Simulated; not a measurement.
# Th2TeN2, PBE: a self-consistent calculation at fixed positions

Program: an electronic-structure code (development build), plane waves with its own PAW datasets. The cell is disordered. It was generated, and needn't be a real material.

## Input

Lengths are in Å, energies in eV and positions fractional. Keys for the starting density, mixing and convergence are left out.

```yaml
crystal:
  lattice:
    - [4.856923, 0.727084, 0.111474]
    - [0.064901, 4.99592, 0.078369]
    - [-0.822235, -0.31532, 5.059956]
  atoms:
    - { symbol: Th, position: [0.525686, 0.232951, 0.052154] }
    - { symbol: Th, position: [0.927375, 0.460252, 0.615858] }
    - { symbol: Te, position: [0.088331, 0.859968, 0.073812] }
    - { symbol: "N", position: [0.008463, 0.432586, 0.13079] }
    - { symbol: "N", position: [0.518047, 0.770031, 0.312958] }
kpoints:
  mp_grid: { grid: [4, 4, 4], shift: [0.5, 0.0, 0.0] }
magnetization:
  spin_polarized: false
scf:
  occupations: { method: fermi_dirac }
  lower_state_search: "off"
hamiltonian:
  pseudopotentials: { kind: paw }
  xc: pbe
basis:
  ecutwfc: 420
```

## Result

- Free energy: -34214.4522 eV per cell, -6842.8904 eV per atom (its zero depends on the PAW datasets)
- Energy extrapolated to zero smearing: -34214.3693 eV per cell
- Valence electrons: 50
- k-points at the start of the run: 32
- Spin: not polarised

Electrons near each atom are the smooth valence density's integral over a sphere (radii in Å: Th 1.40, Te 1.40, N 1.02). The spheres may overlap, only waves up to 11 Å⁻¹ are summed, and the values aren't ionic charges.

| Atom | Electrons |
|---|---|
| Th 1 | 8.55 |
| Th 2 | 8.51 |
| Te 3 | 14.21 |
| N 4 | 4.72 |
| N 5 | 4.54 |

Long-wave Fourier components of the smooth valence density, as its integral over the cell times exp(-iG·r), in electrons:

| h k l | d, Å | Re | Im |
|---|---|---|---|
| 0 0 1 | 5.080 | 14.4 | -10.5 |
| 0 1 0 | 4.930 | -1.79 | 3.04 |
| 1 0 0 | 4.801 | 9.97 | -1.90 |
| 1 0 -1 | 3.760 | 7.47 | -8.15 |
| 1 1 0 | 3.744 | 1.91 | 0.20 |
| 0 1 -1 | 3.583 | 2.61 | 5.30 |
| 0 1 1 | 3.494 | 12.7 | -3.41 |
| 1 0 1 | 3.269 | 1.51 | -4.80 |
| 1 1 -1 | 3.216 | 8.70 | 12.7 |
| 1 -1 0 | 3.199 | -7.24 | -9.49 |
| 1 1 1 | 2.845 | 7.82 | 5.26 |
| 1 -1 -1 | 2.805 | 1.21 | -10.1 |
| 1 -1 1 | 2.618 | 0.32 | -9.85 |
| 0 0 2 | 2.540 | 4.88 | -11.3 |

This state isn't known to be the ground state.
